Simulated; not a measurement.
# Ba3In2Cl2O5, a composed functional: a self-consistent calculation at fixed positions

Program: an electronic-structure code (development build), plane waves with its own PAW datasets. The cell is strained, with displaced atoms. It was generated, and needn't be a real material.

## Input

Lengths are in Å, energies in eV and positions fractional. Keys for the starting density, mixing and convergence are left out.

```yaml
crystal:
  lattice:
    - [-0.019857, 4.244375, -0.018705]
    - [4.159009, -0.019857, 0.005144]
    - [2.054438, 2.167301, -12.21251]
  atoms:
    - { symbol: Ba, position: [0.50248, 0.482773, 0.003046] }
    - { symbol: Ba, position: [0.352132, 0.336557, 0.324675] }
    - { symbol: Ba, position: [0.635243, 0.653556, 0.674585] }
    - { symbol: In, position: [0.102342, 0.074006, 0.837709] }
    - { symbol: In, position: [0.915765, 0.92452, 0.168329] }
    - { symbol: Cl, position: [0.191232, 0.224968, 0.595505] }
    - { symbol: Cl, position: [0.814043, 0.796791, 0.409378] }
    - { symbol: O, position: [0.609752, 0.108275, 0.803392] }
    - { symbol: O, position: [0.099814, 0.587659, 0.816601] }
    - { symbol: O, position: [0.402999, 0.893714, 0.186507] }
    - { symbol: O, position: [0.894972, 0.397273, 0.188271] }
    - { symbol: O, position: [0.995083, 0.0134, 0.998338] }
kpoints:
  mp_grid: { grid: [4, 5, 2], shift: [0.5, 0.5, 0.0] }
magnetization:
  spin_polarized: false
scf:
  occupations: { method: gaussian, width: 0.0116 }
  lower_state_search: "off"
hamiltonian:
  pseudopotentials: { kind: paw }
  xc: { exchange: { slater: 0.58, b88: 0.42 }, correlation: pbe }
basis:
  ecutwfc: 420
```

## Result

- Free energy: -33351.6706 eV per cell, -2779.3059 eV per atom (its zero depends on the PAW datasets)
- Energy extrapolated to zero smearing: -33351.6706 eV per cell
- Valence electrons: 100
- k-points at the start of the run: 20
- Spin: not polarised

Electrons near each atom are the smooth valence density's integral over a sphere (radii in Å: Ba 1.40, In 1.40, Cl 1.28, O 0.95). The spheres may overlap, only waves up to 11 Å⁻¹ are summed, and the values aren't ionic charges.

| Atom | Electrons |
|---|---|
| Ba 1 | 7.32 |
| Ba 2 | 7.42 |
| Ba 3 | 7.43 |
| In 4 | 11.92 |
| In 5 | 11.85 |
| Cl 6 | 6.22 |
| Cl 7 | 6.21 |
| O 8 | 5.62 |
| O 9 | 5.64 |
| O 10 | 5.63 |
| O 11 | 5.65 |
| O 12 | 5.68 |

Long-wave Fourier components of the smooth valence density, as its integral over the cell times exp(-iG·r), in electrons:

| h k l | d, Å | Re | Im |
|---|---|---|---|
| 0 0 1 | 12.205 | 17.1 | -0.10 |
| 0 0 2 | 6.103 | -18.1 | -0.25 |
| 1 0 1 | 4.188 | 14.3 | -1.05 |
| 1 0 0 | 4.175 | 12.3 | -0.49 |
| 0 1 0 | 4.101 | 12.3 | -1.75 |
| 0 1 1 | 4.098 | 13.8 | -1.61 |
| 0 0 3 | 4.068 | -14.8 | 0.48 |
| 1 0 2 | 3.777 | 5.70 | 1.20 |
| 1 0 -1 | 3.749 | 1.78 | 0.22 |
| 0 1 -1 | 3.707 | 3.38 | -0.19 |
| 0 1 2 | 3.700 | 2.05 | 0.35 |
| 1 0 3 | 3.217 | -8.12 | 2.21 |
| 1 0 -2 | 3.189 | -7.35 | -1.18 |
| 0 1 -2 | 3.170 | -7.49 | -0.61 |

This state isn't known to be the ground state.
